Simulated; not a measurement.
# Hg2I2S2, r2SCAN: a self-consistent calculation at fixed positions

Program: an electronic-structure code (development build), plane waves with its own PAW datasets. The cell is a known structure type with other elements put in, then strained and with its atoms displaced. It was generated, and needn't be a real material.

## Input

Lengths are in Å, energies in eV and positions fractional. Keys for the starting density, mixing and convergence are left out.

```yaml
crystal:
  lattice:
    - [6.587108, -0.052863, 0.12769]
    - [-0.036232, 4.303101, -0.034603]
    - [-0.035325, -0.068929, 9.033421]
  atoms:
    - { symbol: Hg, position: [0.053449, 0.248148, 0.191017] }
    - { symbol: Hg, position: [0.938625, 0.717, 0.814577] }
    - { symbol: I, position: [0.737323, 0.229186, 0.03232] }
    - { symbol: I, position: [0.248605, 0.749406, 0.983595] }
    - { symbol: S, position: [0.333842, 0.236358, 0.357696] }
    - { symbol: S, position: [0.659882, 0.7402, 0.62821] }
kpoints:
  mp_grid: { grid: [3, 4, 2], shift: [0.0, 0.0, 0.0] }
magnetization:
  spin_polarized: false
scf:
  occupations: { method: fermi_dirac }
  lower_state_search: "off"
hamiltonian:
  pseudopotentials: { kind: paw }
  xc: r2scan
total_charge: 2
basis:
  ecutwfc: 500
```

## Result

- Free energy: -44525.0798 eV per cell, -7420.8466 eV per atom (its zero depends on the PAW datasets)
- Energy extrapolated to zero smearing: -44524.8704 eV per cell
- Valence electrons: 84
- k-points at the start of the run: 14
- Spin: not polarised

Electrons near each atom are the smooth valence density's integral over a sphere (radii in Å: Hg 1.40, I 1.40, S 1.32). The spheres may overlap, only waves up to 11 Å⁻¹ are summed, and the values aren't ionic charges.

| Atom | Electrons |
|---|---|
| Hg 1 | 18.54 |
| Hg 2 | 18.46 |
| I 3 | 14.94 |
| I 4 | 14.94 |
| S 5 | 4.75 |
| S 6 | 4.68 |

Long-wave Fourier components of the smooth valence density, as its integral over the cell times exp(-iG·r), in electrons:

| h k l | d, Å | Re | Im |
|---|---|---|---|
| 0 0 1 | 9.032 | 38.2 | -2.13 |
| 1 0 0 | 6.587 | 27.1 | 0.68 |
| 1 0 1 | 5.361 | 1.60 | -0.18 |
| 1 0 -1 | 5.284 | 26.4 | 0.28 |
| 0 0 2 | 4.516 | 1.18 | -1.78 |
| 0 1 0 | 4.302 | -1.31 | -0.21 |
| 0 1 -1 | 3.908 | 36.3 | 4.08 |
| 0 1 1 | 3.861 | -35.5 | -3.23 |
| 1 0 2 | 3.751 | -14.0 | 0.57 |
| 1 0 -2 | 3.698 | -24.7 | -1.47 |
| 1 -1 0 | 3.629 | -10.2 | -0.40 |
| 1 1 0 | 3.575 | 4.85 | 0.36 |
| 1 -1 1 | 3.393 | -0.27 | -1.13 |
| 1 -1 -1 | 3.343 | -44.0 | 0.95 |

This state isn't known to be the ground state.
